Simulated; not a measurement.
# TeFe2Na3O6, PBE: a self-consistent calculation at fixed positions

Program: an electronic-structure code (development build), plane waves with its own PAW datasets. The cell is a known structure type with other elements put in, then strained and with its atoms displaced. It was generated, and needn't be a real material.

## Input

Lengths are in Å, energies in eV and positions fractional. Keys for the starting density, mixing and convergence are left out.

```yaml
crystal:
  lattice:
    - [2.739013, 4.70854, 0.011941]
    - [2.726753, -4.701456, -0.034359]
    - [1.850098, -0.024617, -5.527894]
  atoms:
    - { symbol: Te, position: [0.977653, 0.97463, 0.009271] }
    - { symbol: Fe, position: [0.643338, 0.345024, 0.995762] }
    - { symbol: Fe, position: [0.348931, 0.687261, 0.972549] }
    - { symbol: Na, position: [0.523532, 0.522653, 0.481386] }
    - { symbol: Na, position: [0.832913, 0.164727, 0.466777] }
    - { symbol: Na, position: [0.141698, 0.856658, 0.427342] }
    - { symbol: O, position: [0.62346, 0.904874, 0.212719] }
    - { symbol: O, position: [0.036031, 0.383029, 0.823067] }
    - { symbol: O, position: [0.386123, 0.08764, 0.791309] }
    - { symbol: O, position: [0.953488, 0.603233, 0.220312] }
    - { symbol: O, position: [0.73362, 0.754676, 0.772669] }
    - { symbol: O, position: [0.265657, 0.24653, 0.16334] }
kpoints:
  mp_grid: { grid: [4, 4, 3], shift: [0.0, 0.5, 0.0] }
magnetization:
  spin_polarized: false
scf:
  occupations: { method: fermi_dirac }
  lower_state_search: "off"
hamiltonian:
  pseudopotentials: { kind: paw }
  xc: pbe
basis:
  ecutwfc: 420
```

## Result

- Free energy: -23800.7672 eV per cell, -1983.3973 eV per atom (its zero depends on the PAW datasets)
- Energy extrapolated to zero smearing: -23800.6432 eV per cell
- Valence electrons: 111
- k-points at the start of the run: 24
- Spin: not polarised

Electrons near each atom are the smooth valence density's integral over a sphere (radii in Å: Te 1.40, Fe 1.40, Na 1.40, O 0.95). The spheres may overlap, only waves up to 11 Å⁻¹ are summed, and the values aren't ionic charges.

| Atom | Electrons |
|---|---|
| Te 1 | 14.62 |
| Fe 2 | 15.77 |
| Fe 3 | 15.57 |
| Na 4 | 8.52 |
| Na 5 | 8.46 |
| Na 6 | 8.75 |
| O 7 | 5.73 |
| O 8 | 5.60 |
| O 9 | 5.61 |
| O 10 | 5.67 |
| O 11 | 5.63 |
| O 12 | 5.75 |

Long-wave Fourier components of the smooth valence density, as its integral over the cell times exp(-iG·r), in electrons:

| h k l | d, Å | Re | Im |
|---|---|---|---|
| 0 0 1 | 5.520 | 28.3 | -3.76 |
| 1 -1 0 | 4.705 | 4.89 | -2.24 |
| 1 0 0 | 4.546 | -1.90 | 3.72 |
| 0 1 0 | 4.524 | 1.11 | 3.60 |
| 0 1 1 | 4.124 | -0.05 | -2.97 |
| 1 0 1 | 4.114 | -3.51 | -7.87 |
| 1 -1 -1 | 3.598 | 1.69 | 0.07 |
| 1 -1 1 | 3.563 | -3.84 | -1.47 |
| 1 0 -1 | 3.111 | -4.41 | 1.38 |
| 0 1 -1 | 3.093 | -3.91 | 2.43 |
| 0 0 2 | 2.760 | 25.4 | 11.9 |
| 0 1 2 | 2.728 | -7.99 | -2.97 |
| 1 0 2 | 2.717 | -2.11 | 2.88 |
| 1 1 1 | 2.700 | 9.49 | -1.09 |

This state isn't known to be the ground state.
